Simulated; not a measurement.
# Sc2Ru2, PBE: a self-consistent calculation at fixed positions

Program: an electronic-structure code (development build), plane waves with its own PAW datasets. The cell is strained, with displaced atoms. It was generated, and needn't be a real material.

## Input

Lengths are in Å, energies in eV and positions fractional. Keys for the starting density, mixing and convergence are left out.

```yaml
crystal:
  lattice:
    - [3.169351, 0.001761, -3.245955]
    - [-0.025873, 3.371908, -0.027634]
    - [3.311715, -0.053507, 3.388319]
  atoms:
    - { symbol: Sc, position: [0.963886, 0.555765, 0.537973] }
    - { symbol: Sc, position: [0.498261, 0.617335, 0.940042] }
    - { symbol: Ru, position: [0.952032, 0.982737, 0.998977] }
    - { symbol: Ru, position: [0.443059, 0.962567, 0.483432] }
kpoints:
  mp_grid: { grid: [4, 5, 4], shift: [0.0, 0.5, 0.0] }
magnetization:
  spin_polarized: false
scf:
  occupations: { method: fermi_dirac }
  lower_state_search: "off"
hamiltonian:
  pseudopotentials: { kind: paw }
  xc: pbe
basis:
  ecutwfc: 420
```

## Result

- Free energy: -16029.8695 eV per cell, -4007.4674 eV per atom (its zero depends on the PAW datasets)
- Energy extrapolated to zero smearing: -16029.8233 eV per cell
- Valence electrons: 54
- k-points at the start of the run: 42
- Spin: not polarised

Electrons near each atom are the smooth valence density's integral over a sphere (radii in Å: Sc 1.40, Ru 1.40). The spheres may overlap, only waves up to 11 Å⁻¹ are summed, and the values aren't ionic charges.

| Atom | Electrons |
|---|---|
| Sc 1 | 9.79 |
| Sc 2 | 9.95 |
| Ru 3 | 15.14 |
| Ru 4 | 15.12 |

Long-wave Fourier components of the smooth valence density, as its integral over the cell times exp(-iG·r), in electrons:

| h k l | d, Å | Re | Im |
|---|---|---|---|
| 0 0 1 | 4.736 | -0.28 | 3.95 |
| 1 0 0 | 4.535 | 0.00 | 1.12 |
| 0 1 0 | 3.371 | 9.34 | 10.9 |
| 1 0 -1 | 3.314 | 7.75 | 5.13 |
| 1 0 1 | 3.238 | 6.14 | 5.32 |
| 0 1 -1 | 2.776 | 3.35 | 4.37 |
| 0 1 1 | 2.718 | -0.23 | -3.04 |
| 1 1 0 | 2.706 | -0.65 | -4.51 |
| 1 -1 0 | 2.705 | -0.66 | 1.42 |
| 1 1 -1 | 2.383 | 20.7 | 2.56 |
| 0 0 2 | 2.368 | 22.8 | 2.76 |
| 1 -1 1 | 2.353 | 21.3 | 9.27 |
| 1 -1 -1 | 2.345 | 22.6 | 6.91 |
| 1 1 1 | 2.318 | 21.3 | 4.17 |

This state isn't known to be the ground state.
